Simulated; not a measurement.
# Fe4Pr2Ge4, PBE: a self-consistent calculation at fixed positions

Program: an electronic-structure code (development build), plane waves with its own PAW datasets. The cell matches entry 1539678 of the Crystallography Open Database, at 1.003 times its volume per atom.

## Input

Lengths are in Å, energies in eV and positions fractional. Keys for the starting density, mixing and convergence are left out.

```yaml
crystal:
  lattice:
    - [-2.02924423, 2.02924423, 5.27453372]
    - [4.05848847, -4.05848847, 10.54906744]
    - [2.02924423, 2.02924423, -5.27453372]
  atoms:
    - { symbol: Fe, position: [0.75, 0.125, 0.5] }
    - { symbol: Fe, position: [0.75, 0.625, 0.5] }
    - { symbol: Fe, position: [0.25, 0.375, 0.5] }
    - { symbol: Fe, position: [0.25, 0.875, 0.5] }
    - { symbol: Pr, position: [0.0, 0.0, 0.0] }
    - { symbol: Pr, position: [0.0, 0.5, 0.0] }
    - { symbol: Ge, position: [0.378, 0.189, 0.0] }
    - { symbol: Ge, position: [0.378, 0.689, 0.0] }
    - { symbol: Ge, position: [0.622, 0.311, 0.0] }
    - { symbol: Ge, position: [0.622, 0.811, 0.0] }
kpoints:
  mp_grid: { grid: [5, 3, 6], shift: [0.0, 0.5, 0.5] }
magnetization:
  spin_polarized: true
scf:
  occupations: { method: fermi_dirac }
hamiltonian:
  pseudopotentials: { kind: paw }
  xc: pbe
basis:
  ecutwfc: 420
```

## Result

- Free energy: -48975.5037 eV per cell, -4897.5504 eV per atom (its zero depends on the PAW datasets)
- Energy extrapolated to zero smearing: -48975.2189 eV per cell
- Valence electrons: 146
- k-points at the start of the run: 45 (the crystal's symmetry wasn't imposed)
- Spin: collinear
- Total spin moment of the cell: about 0.0 μB

Electrons near each atom are the smooth valence density's integral over a sphere (radii in Å: Fe 1.40, Pr 1.40, Ge 1.40). The spheres may overlap, only waves up to 11 Å⁻¹ are summed, and the values aren't ionic charges. The spin moments are the program's own, from other spheres that don't overlap.

| Atom | Electrons | Spin moment, μB |
|---|---|---|
| Fe 1 | 15.71 | -1.88 |
| Fe 2 | 15.71 | 1.88 |
| Fe 3 | 15.71 | 1.88 |
| Fe 4 | 15.71 | -1.88 |
| Pr 5 | 10.52 | 2.06 |
| Pr 6 | 10.52 | -2.06 |
| Ge 7 | 13.34 | 0.02 |
| Ge 8 | 13.34 | -0.02 |
| Ge 9 | 13.34 | -0.02 |
| Ge 10 | 13.34 | 0.02 |

Long-wave Fourier components of the smooth valence density, as its integral over the cell times exp(-iG·r), in electrons:

| h k l | d, Å | Re | Im |
|---|---|---|---|
| 1 2 -1 | 5.274 | -35.9 | 0.00 |
| 0 2 0 | 3.788 | -16.5 | 0.00 |
| 1 0 -1 | 3.788 | -16.5 | 0.00 |
| 0 2 -1 | 3.788 | -16.5 | 0.00 |
| 1 0 0 | 3.788 | -16.5 | 0.00 |
| 1 -2 0 | 2.870 | 3.58 | 0.00 |
| 0 0 1 | 2.870 | 3.58 | 0.00 |
| 1 4 -1 | 2.658 | 33.1 | 0.00 |
| 2 2 -2 | 2.658 | 33.3 | 0.00 |
| 1 4 -2 | 2.658 | 33.2 | 0.00 |
| 2 2 -1 | 2.658 | 33.2 | 0.00 |
| 2 4 -2 | 2.637 | 15.2 | 0.00 |
| 0 4 -1 | 2.521 | 50.4 | 0.00 |
| 2 0 -1 | 2.521 | 50.4 | 0.00 |

This state isn't known to be the ground state. An open f shell has many self-consistent states, and a run often ends in a higher one.
